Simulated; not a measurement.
# S2O4, a composed functional: a self-consistent calculation at fixed positions

Program: an electronic-structure code (development build), plane waves with its own PAW datasets. The cell is a known structure type with other elements put in, at an estimated volume, with no exact symmetry. It was generated, and needn't be a real material.

## Input

Lengths are in Å, energies in eV and positions fractional. Keys for the starting density, mixing and convergence are left out.

```yaml
crystal:
  lattice:
    - [-6.14197531, -0.10466503, 0.09331725]
    - [-0.09840845, -2.95147672, 3.13831552]
    - [0.0040154, 2.94052143, 3.12771647]
  atoms:
    - { symbol: S, position: [0.000278, 0.996987, 0.993051] }
    - { symbol: S, position: [0.487138, 0.498621, 0.521507] }
    - { symbol: O, position: [0.857758, 0.962338, 0.272887] }
    - { symbol: O, position: [0.160104, 0.273682, 0.975616] }
    - { symbol: O, position: [0.631313, 0.480377, 0.76549] }
    - { symbol: O, position: [0.351891, 0.770111, 0.46907] }
kpoints:
  mp_grid: { grid: [3, 4, 4], shift: [0.5, 0.5, 0.0] }
magnetization:
  spin_polarized: false
scf:
  occupations: { method: gaussian, width: 0.0144 }
  lower_state_search: "off"
hamiltonian:
  pseudopotentials: { kind: paw }
  xc: { exchange: r2scan, correlation: pbesol }
basis:
  ecutwfc: 500
```

## Result

- Free energy: -4091.2039 eV per cell, -681.8673 eV per atom (its zero depends on the PAW datasets)
- Energy extrapolated to zero smearing: -4091.2039 eV per cell
- Valence electrons: 36
- k-points at the start of the run: 24
- Spin: not polarised

Electrons near each atom are the smooth valence density's integral over a sphere (radii in Å: S 1.32, O 0.95). The spheres may overlap, only waves up to 11 Å⁻¹ are summed, and the values aren't ionic charges.

| Atom | Electrons |
|---|---|
| S 1 | 6.83 |
| S 2 | 8.35 |
| O 3 | 5.80 |
| O 4 | 5.69 |
| O 5 | 6.04 |
| O 6 | 5.96 |

Long-wave Fourier components of the smooth valence density, as its integral over the cell times exp(-iG·r), in electrons:

| h k l | d, Å | Re | Im |
|---|---|---|---|
| 1 0 0 | 6.137 | -0.66 | -1.16 |
| 0 1 0 | 4.297 | -0.24 | 0.59 |
| 0 0 1 | 4.285 | -0.25 | 0.45 |
| 1 1 0 | 3.598 | 10.8 | -3.69 |
| 1 0 -1 | 3.520 | 10.4 | 5.32 |
| 1 0 1 | 3.506 | 10.5 | -5.57 |
| 1 -1 0 | 3.446 | 11.7 | 4.50 |
| 0 1 1 | 3.132 | 5.72 | -18.0 |
| 2 0 0 | 3.069 | 0.36 | 0.54 |
| 0 1 -1 | 2.945 | -0.68 | 0.29 |
| 1 1 1 | 2.824 | -0.57 | 0.86 |
| 1 -1 -1 | 2.756 | 0.53 | -0.91 |
| 1 1 -1 | 2.691 | -12.7 | -0.42 |
| 1 -1 1 | 2.620 | 12.0 | 0.50 |

This state isn't known to be the ground state.
